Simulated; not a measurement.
# O3Sn2K2, r2SCAN: a self-consistent calculation at fixed positions

Program: an electronic-structure code (development build), plane waves with its own PAW datasets. The cell matches entry 1527186 of the Crystallography Open Database, at 0.995 times its volume per atom.

## Input

Lengths are in Å, energies in eV and positions fractional. Keys for the starting density, mixing and convergence are left out.

```yaml
crystal:
  lattice:
    - [2.9952612, 1.72931538, 4.7673318]
    - [-2.9952612, 1.72931538, 4.7673318]
    - [0.0, -3.45863075, 4.7673318]
  atoms:
    - { symbol: O, position: [0.0, 0.0, 0.5] }
    - { symbol: O, position: [0.5, 0.0, 0.0] }
    - { symbol: O, position: [0.0, 0.5, 0.0] }
    - { symbol: Sn, position: [0.24013, 0.24013, 0.24013] }
    - { symbol: Sn, position: [0.75987, 0.75987, 0.75987] }
    - { symbol: K, position: [0.0, 0.0, 0.0] }
    - { symbol: K, position: [0.5, 0.5, 0.5] }
kpoints:
  mp_grid: { grid: [4, 4, 4], shift: [0.0, 0.0, 0.0] }
magnetization:
  spin_polarized: false
scf:
  occupations: { method: fermi_dirac, width: 0.0303 }
  lower_state_search: "off"
hamiltonian:
  pseudopotentials: { kind: paw }
  xc: r2scan
basis:
  ecutwfc: 500
```

## Result

- Free energy: -16871.2678 eV per cell, -2410.1811 eV per atom (its zero depends on the PAW datasets)
- Energy extrapolated to zero smearing: -16871.2678 eV per cell
- Valence electrons: 64
- k-points at the start of the run: 13
- Spin: not polarised

Electrons near each atom are the smooth valence density's integral over a sphere (radii in Å: O 0.95, Sn 1.40, K 1.40). The spheres may overlap, only waves up to 11 Å⁻¹ are summed, and the values aren't ionic charges.

| Atom | Electrons |
|---|---|
| O 1 | 5.74 |
| O 2 | 5.74 |
| O 3 | 5.74 |
| Sn 4 | 12.52 |
| Sn 5 | 12.52 |
| K 6 | 7.85 |
| K 7 | 7.84 |

Long-wave Fourier components of the smooth valence density, as its integral over the cell times exp(-iG·r), in electrons:

| h k l | d, Å | Re | Im |
|---|---|---|---|
| 0 0 1 | 4.877 | 6.81 | 0.00 |
| 0 1 0 | 4.877 | 6.81 | 0.00 |
| 1 0 0 | 4.877 | 6.81 | 0.00 |
| 1 1 1 | 4.767 | -20.3 | 0.00 |
| 0 1 1 | 4.199 | -12.8 | 0.00 |
| 1 1 0 | 4.199 | -12.8 | 0.00 |
| 1 0 1 | 4.199 | -12.8 | 0.00 |
| 0 1 -1 | 2.995 | 21.8 | 0.00 |
| 1 0 -1 | 2.995 | 21.8 | 0.00 |
| 1 -1 0 | 2.995 | 21.8 | 0.00 |
| 1 1 2 | 2.944 | 20.8 | 0.00 |
| 1 2 1 | 2.944 | 20.8 | 0.00 |
| 2 1 1 | 2.944 | 20.8 | 0.00 |
| 1 1 -1 | 2.552 | -11.3 | 0.00 |

This state isn't known to be the ground state.
